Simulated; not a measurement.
# ZrGaNi2, a composed functional: a self-consistent calculation at fixed positions

Program: an electronic-structure code (development build), plane waves with its own PAW datasets. The cell matches entry 1522464 of the Crystallography Open Database, at 1.014 times its volume per atom.

## Input

Lengths are in Å, energies in eV and positions fractional. Keys for the starting density, mixing and convergence are left out.

```yaml
crystal:
  lattice:
    - [0.0, 3.066096, 3.066096]
    - [3.066096, 0.0, 3.066096]
    - [3.066096, 3.066096, 0.0]
  atoms:
    - { symbol: Zr, position: [0.5, 0.5, 0.5] }
    - { symbol: Ga, position: [0.0, 0.0, 0.0] }
    - { symbol: Ni, position: [0.25, 0.25, 0.25] }
    - { symbol: Ni, position: [0.75, 0.75, 0.75] }
kpoints:
  mp_grid: { grid: [3, 3, 3], shift: [0, 0, 0] }
magnetization:
  spin_polarized: false
scf:
  occupations: { method: fermi_dirac }
hamiltonian:
  pseudopotentials: { kind: paw }
  xc: { preset: r2scan0, exx: 0.054 }
basis:
  ecutwfc: 500
```

## Result

The hybrid ran on the mesh above. Its free energy and density were then corrected to a 5×5×5 mesh, by adding the change that an r2SCAN run showed between the two meshes.

- Free energy: -19676.2098 eV per cell, -4919.0524 eV per atom (its zero depends on the PAW datasets)
- Valence electrons: 61
- k-points at the start of the run: 4
- Spin: not polarised

Electrons near each atom are the smooth valence density's integral over a sphere (radii in Å: Zr 1.40, Ga 1.40, Ni 1.38). The spheres may overlap, only waves up to 11 Å⁻¹ are summed, and the values aren't ionic charges.

| Atom | Electrons |
|---|---|
| Zr 1 | 10.12 |
| Ga 2 | 12.28 |
| Ni 3 | 17.78 |
| Ni 4 | 17.78 |

Long-wave Fourier components of the smooth valence density, as its integral over the cell times exp(-iG·r), in electrons:

| h k l | d, Å | Re | Im |
|---|---|---|---|
| 0 0 1 | 3.540 | 2.89 | 0.00 |
| 0 1 0 | 3.540 | 2.89 | 0.00 |
| 1 0 0 | 3.540 | 2.89 | 0.00 |
| 1 1 1 | 3.540 | 2.89 | 0.00 |
| 0 1 1 | 3.066 | -12.4 | 0.00 |
| 1 0 1 | 3.066 | -12.4 | 0.00 |
| 1 1 0 | 3.066 | -12.4 | 0.00 |
| 0 1 -1 | 2.168 | 33.3 | 0.00 |
| 1 0 -1 | 2.168 | 33.3 | 0.00 |
| 1 1 2 | 2.168 | 33.3 | 0.00 |
| 1 2 1 | 2.168 | 33.3 | 0.00 |
| 1 -1 0 | 2.168 | 33.3 | 0.00 |
| 2 1 1 | 2.168 | 33.3 | 0.00 |
| 1 1 -1 | 1.849 | 3.85 | 0.00 |

This state isn't known to be the ground state.
